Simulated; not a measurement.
# AlBr3CO, HSE06: a self-consistent calculation at fixed positions

Program: an electronic-structure code (development build), plane waves with its own PAW datasets. The system is an isolated atom, molecule or cluster in a periodic box.

## Input

Lengths are in Å, energies in eV and positions fractional. Keys for the starting density, mixing and convergence are left out.

```yaml
crystal:
  lattice:
    - [13.223942, 0.0, 0.0]
    - [0.0, 12.458902, 0.0]
    - [0.0, 0.0, 13.635348]
  atoms:
    - { symbol: Al, position: [0.521548955, 0.484677055, 0.494687741] }
    - { symbol: Br, position: [0.533145464, 0.393619283, 0.335330809] }
    - { symbol: Br, position: [0.654236837, 0.366994795, 0.552474497] }
    - { symbol: Br, position: [0.509570751, 0.561755756, 0.664669191] }
    - { symbol: C, position: [0.416165933, 0.579469003, 0.466828439] }
    - { symbol: O, position: [0.345763163, 0.633005205, 0.429095937] }
kpoints:
  mp_grid: { grid: [1, 1, 1], shift: [0, 0, 0] }
magnetization:
  spin_polarized: false
scf:
  occupations: { method: fermi_dirac }
hamiltonian:
  pseudopotentials: { kind: paw }
  xc: hse06
basis:
  ecutwfc: 420
```

## Result

- Free energy: -9710.5480 eV per cell, -1618.4247 eV per atom (its zero depends on the PAW datasets)
- Valence electrons: 34
- k-points at the start of the run: 1
- Spin: not polarised

Electrons near each atom are the smooth valence density's integral over a sphere (radii in Å: Al 1.40, Br 1.40, C 1.06, O 0.95). The spheres may overlap, only waves up to 11 Å⁻¹ are summed, and the values aren't ionic charges.

| Atom | Electrons |
|---|---|
| Al 1 | 2.28 |
| Br 2 | 6.03 |
| Br 3 | 6.08 |
| Br 4 | 6.01 |
| C 5 | 4.27 |
| O 6 | 5.73 |

Long-wave Fourier components of the smooth valence density, as its integral over the cell times exp(-iG·r), in electrons:

| h k l | d, Å | Re | Im |
|---|---|---|---|
| 0 0 1 | 13.635 | -24.9 | -1.15 |
| 1 0 0 | 13.224 | -26.3 | 1.10 |
| 0 1 0 | 12.459 | -25.8 | -0.83 |
| 1 0 1 | 9.493 | 14.9 | 0.52 |
| 1 0 -1 | 9.493 | 21.7 | -1.07 |
| 0 1 1 | 9.198 | 16.7 | 0.29 |
| 0 1 -1 | 9.198 | 20.4 | -0.12 |
| 1 1 0 | 9.068 | 29.6 | 0.00 |
| 1 -1 0 | 9.068 | 11.3 | -1.13 |
| 1 1 1 | 7.551 | -16.7 | -1.14 |
| 1 1 -1 | 7.551 | -27.3 | 1.24 |
| 1 -1 1 | 7.551 | -6.95 | 1.09 |
| 1 -1 -1 | 7.551 | -5.26 | -1.45 |
| 0 0 2 | 6.818 | 7.45 | 2.12 |

This state isn't known to be the ground state.
